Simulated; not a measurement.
# MgTm, r2SCAN: a self-consistent calculation at fixed positions

Program: an electronic-structure code (development build), plane waves with its own PAW datasets. The cell matches entry 1538871 of the Crystallography Open Database, at 1.018 times its volume per atom.

## Input

Lengths are in Å, energies in eV and positions fractional. Keys for the starting density, mixing and convergence are left out.

```yaml
crystal:
  lattice:
    - [3.77137806, 0.0, 0.0]
    - [0.0, 3.77137806, 0.0]
    - [0.0, 0.0, 3.77137806]
  atoms:
    - { symbol: Mg, position: [0.0, 0.0, 0.0] }
    - { symbol: Tm, position: [0.5, 0.5, 0.5] }
kpoints:
  mp_grid: { grid: [5, 5, 5], shift: [0.0, 0.0, 0.0] }
magnetization:
  spin_polarized: false
scf:
  occupations: { method: fermi_dirac }
hamiltonian:
  pseudopotentials: { kind: paw }
  xc: r2scan
basis:
  ecutwfc: 500
```

## Result

- Free energy: -14848.6295 eV per cell, -7424.3148 eV per atom (its zero depends on the PAW datasets)
- Energy extrapolated to zero smearing: -14848.4762 eV per cell
- Valence electrons: 33
- k-points at the start of the run: 63 (the crystal's symmetry wasn't imposed)
- Spin: not polarised

Electrons near each atom are the smooth valence density's integral over a sphere (radii in Å: Mg 1.40, Tm 1.40). The spheres may overlap, only waves up to 11 Å⁻¹ are summed, and the values aren't ionic charges.

| Atom | Electrons |
|---|---|
| Mg 1 | 8.96 |
| Tm 2 | 20.85 |

Long-wave Fourier components of the smooth valence density, as its integral over the cell times exp(-iG·r), in electrons:

| h k l | d, Å | Re | Im |
|---|---|---|---|
| 0 0 1 | 3.771 | -9.81 | 0.00 |
| 0 1 0 | 3.771 | -9.81 | 0.00 |
| 1 0 0 | 3.771 | -9.81 | 0.00 |
| 0 1 1 | 2.667 | 21.4 | 0.00 |
| 0 1 -1 | 2.667 | 21.4 | 0.00 |
| 1 0 1 | 2.667 | 21.4 | 0.00 |
| 1 0 -1 | 2.667 | 21.4 | 0.00 |
| 1 1 0 | 2.667 | 21.4 | 0.00 |
| 1 -1 0 | 2.667 | 21.4 | 0.00 |
| 1 1 1 | 2.177 | -6.72 | 0.00 |
| 1 1 -1 | 2.177 | -6.72 | 0.00 |
| 1 -1 1 | 2.177 | -6.72 | 0.00 |
| 1 -1 -1 | 2.177 | -6.72 | 0.00 |
| 0 0 2 | 1.886 | 16.6 | 0.00 |

This state isn't known to be the ground state.
